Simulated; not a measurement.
# ScH2, r2SCAN: a self-consistent calculation at fixed positions

Program: an electronic-structure code (development build), plane waves with its own PAW datasets. The cell is a slab in vacuum. It was generated, and needn't be a real material.

## Input

Lengths are in Å, energies in eV and positions fractional. Keys for the starting density, mixing and convergence are left out.

```yaml
crystal:
  lattice:
    - [4.917994, 0.0, 0.0]
    - [-0.044188, 3.49838, 0.0]
    - [0.0, 0.0, 17.08055211]
  atoms:
    - { symbol: Sc, position: [0.263591, 0.254129, 0.50159357] }
    - { symbol: H, position: [0.507944, 0.748887, 0.50235801] }
    - { symbol: H, position: [0.998733, 0.749134, 0.49764199] }
kpoints:
  mp_grid: { grid: [4, 5, 1], shift: [0.0, 0.0, 0.0] }
magnetization:
  spin_polarized: false
scf:
  occupations: { method: fermi_dirac, width: 0.0266 }
  lower_state_search: "off"
hamiltonian:
  pseudopotentials: { kind: paw }
  xc: r2scan
efield:
  axis: 3
  dipole_correction: true
basis:
  ecutwfc: 500
```

## Result

- Free energy: -2170.8457 eV per cell, -723.6152 eV per atom (its zero depends on the PAW datasets)
- Energy extrapolated to zero smearing: -2170.8421 eV per cell
- Valence electrons: 13
- k-points at the start of the run: 11
- Spin: not polarised

Electrons near each atom are the smooth valence density's integral over a sphere (radii in Å: Sc 1.40, H 0.66). The spheres may overlap, only waves up to 11 Å⁻¹ are summed, and the values aren't ionic charges.

| Atom | Electrons |
|---|---|
| Sc 1 | 9.28 |
| H 2 | 0.64 |
| H 3 | 0.63 |

Long-wave Fourier components of the smooth valence density, as its integral over the cell times exp(-iG·r), in electrons:

| h k l | d, Å | Re | Im |
|---|---|---|---|
| 0 0 1 | 17.081 | -12.8 | 0.11 |
| 0 0 2 | 8.540 | 12.1 | -0.20 |
| 0 0 3 | 5.694 | -11.1 | 0.27 |
| 1 0 0 | 4.918 | -0.71 | -8.34 |
| 1 0 1 | 4.726 | 0.78 | 8.18 |
| 1 0 -1 | 4.726 | 0.61 | 8.27 |
| 0 0 4 | 4.270 | 9.96 | -0.32 |
| 1 0 2 | 4.262 | -0.83 | -7.81 |
| 1 0 -2 | 4.262 | -0.51 | -7.97 |
| 1 0 3 | 3.722 | 0.86 | 7.28 |
| 1 0 -3 | 3.722 | 0.41 | 7.50 |
| 0 1 0 | 3.498 | -0.19 | -4.73 |
| 0 1 1 | 3.427 | 0.25 | 4.72 |
| 0 1 -1 | 3.427 | 0.12 | 4.72 |

This state isn't known to be the ground state.
